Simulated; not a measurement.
# Sn2Hf2Pd2, PBEsol: a self-consistent calculation at fixed positions

Program: an electronic-structure code (development build), plane waves with its own PAW datasets. The cell is disordered. It was generated, and needn't be a real material.

## Input

Lengths are in Å, energies in eV and positions fractional. Keys for the starting density, mixing and convergence are left out.

```yaml
crystal:
  lattice:
    - [4.974757, -0.360102, 0.257998]
    - [-1.127464, 4.389334, 0.298008]
    - [-1.549166, 0.17057, 6.243165]
  atoms:
    - { symbol: Sn, position: [0.001618, 0.588699, 0.010253] }
    - { symbol: Sn, position: [0.421815, 0.274946, 0.97544] }
    - { symbol: Hf, position: [0.859502, 0.099113, 0.720307] }
    - { symbol: Hf, position: [0.165083, 0.930314, 0.389139] }
    - { symbol: Pd, position: [0.49757, 0.50526, 0.5748] }
    - { symbol: Pd, position: [0.575281, 0.784555, 0.183173] }
kpoints:
  mp_grid: { grid: [4, 4, 3], shift: [0.0, 0.5, 0.0] }
magnetization:
  spin_polarized: false
scf:
  occupations: { method: fermi_dirac }
  lower_state_search: "off"
hamiltonian:
  pseudopotentials: { kind: paw }
  xc: pbesol
basis:
  ecutwfc: 420
```

## Result

- Free energy: -56908.6516 eV per cell, -9484.7753 eV per atom (its zero depends on the PAW datasets)
- Energy extrapolated to zero smearing: -56908.5624 eV per cell
- Valence electrons: 116
- k-points at the start of the run: 24
- Spin: not polarised

Electrons near each atom are the smooth valence density's integral over a sphere (radii in Å: Sn 1.40, Hf 1.40, Pd 1.40). The spheres may overlap, only waves up to 11 Å⁻¹ are summed, and the values aren't ionic charges.

| Atom | Electrons |
|---|---|
| Sn 1 | 12.44 |
| Sn 2 | 12.47 |
| Hf 3 | 23.83 |
| Hf 4 | 23.74 |
| Pd 5 | 17.30 |
| Pd 6 | 17.37 |

Long-wave Fourier components of the smooth valence density, as the integral over the cell of the density times exp(-iG·r), in electrons:

| h k l | d, Å | Re | Im |
|---|---|---|---|
| 0 0 1 | 6.287 | -6.02 | 1.60 |
| 1 0 0 | 4.686 | -2.30 | -0.54 |
| 0 1 0 | 4.293 | 14.0 | 6.46 |
| 1 0 -1 | 4.070 | 18.4 | -0.66 |
| 1 -1 0 | 3.763 | 17.6 | 1.09 |
| 0 1 1 | 3.714 | 17.2 | -7.72 |
| 1 -1 -1 | 3.572 | 4.48 | -0.93 |
| 1 0 1 | 3.507 | -20.2 | 16.5 |
| 0 1 -1 | 3.397 | -40.9 | 0.53 |
| 0 0 2 | 3.143 | 2.01 | -6.16 |
| 1 -1 1 | 2.969 | -29.8 | 7.34 |
| 1 0 -2 | 2.819 | -30.5 | -39.1 |
| 1 1 0 | 2.784 | 24.5 | -2.37 |
| 1 -1 -2 | 2.704 | -29.0 | -26.3 |

This state isn't known to be the ground state.
